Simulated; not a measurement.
# Ag4Ho2, PBE: a self-consistent calculation at fixed positions

Program: an electronic-structure code (development build), plane waves with its own PAW datasets. The cell is a slab in vacuum. It was generated, and needn't be a real material.

## Input

Lengths are in Å, energies in eV and positions fractional. Keys for the starting density, mixing and convergence are left out.

```yaml
crystal:
  lattice:
    - [3.70694, 0.0, 0.0]
    - [1.825116, -7.25473, 0.0]
    - [0.0, 0.0, 19.69328688]
  atoms:
    - { symbol: Ag, position: [0.298069, 0.51648, 0.43161916], spin: 0.0 }
    - { symbol: Ag, position: [0.060357, 0.98966, 0.56518231], spin: 0.0 }
    - { symbol: Ag, position: [0.644919, 0.868996, 0.44902379], spin: 0.0 }
    - { symbol: Ag, position: [0.480777, 0.243497, 0.56838084], spin: 0.0 }
    - { symbol: Ho, position: [0.909414, 0.247323, 0.44297187], spin: 4.0 }
    - { symbol: Ho, position: [0.731085, 0.575297, 0.56275874], spin: 4.0 }
kpoints:
  mp_grid: { grid: [5, 3, 1], shift: [0.5, 0.0, 0.0] }
magnetization:
  spin_polarized: true
scf:
  occupations: { method: gaussian, width: 0.0128 }
hamiltonian:
  pseudopotentials: { kind: paw }
  xc: pbe
efield:
  axis: 3
  dipole_correction: true
  amplitude: -0.177
basis:
  ecutwfc: 420
```

## Result

- Free energy: -52998.5992 eV per cell, -8833.0999 eV per atom (its zero depends on the PAW datasets)
- Energy extrapolated to zero smearing: -52998.5988 eV per cell
- Valence electrons: 118
- k-points at the start of the run: 8
- Spin: collinear
- Total spin moment of the cell: about 7.1 μB

Electrons near each atom are the smooth valence density's integral over a sphere (radii in Å: Ag 1.40, Ho 1.40). The spheres may overlap, only waves up to 11 Å⁻¹ are summed, and the values aren't ionic charges. The spin moments are the program's own, from other spheres that don't overlap.

| Atom | Electrons | Spin moment, μB |
|---|---|---|
| Ag 1 | 18.12 | 0.01 |
| Ag 2 | 18.06 | 0.00 |
| Ag 3 | 17.93 | 0.01 |
| Ag 4 | 18.17 | 0.01 |
| Ho 5 | 18.96 | 3.43 |
| Ho 6 | 18.85 | 3.40 |

Long-wave Fourier components of the smooth valence density, as its integral over the cell times exp(-iG·r), in electrons:

| h k l | d, Å | Re | Im |
|---|---|---|---|
| 0 0 1 | 19.693 | -108 | 2.30 |
| 0 0 2 | 9.847 | 79.9 | -3.50 |
| 0 1 0 | 7.255 | -3.82 | -12.1 |
| 0 1 1 | 6.808 | 4.90 | 15.0 |
| 0 1 -1 | 6.808 | 1.21 | 6.45 |
| 0 0 3 | 6.564 | -41.5 | 2.98 |
| 0 1 2 | 5.841 | -4.14 | -14.3 |
| 0 1 -2 | 5.841 | 2.07 | 0.03 |
| 0 0 4 | 4.923 | 1.31 | -0.77 |
| 0 1 3 | 4.868 | 1.79 | 9.97 |
| 0 1 -3 | 4.868 | -5.01 | -5.54 |
| 0 1 4 | 4.074 | 1.36 | -3.22 |
| 0 1 -4 | 4.074 | 6.80 | 8.72 |
| 0 0 5 | 3.939 | 32.9 | -2.55 |

This state isn't known to be the ground state. An open f shell has many self-consistent states, and a run often ends in a higher one.
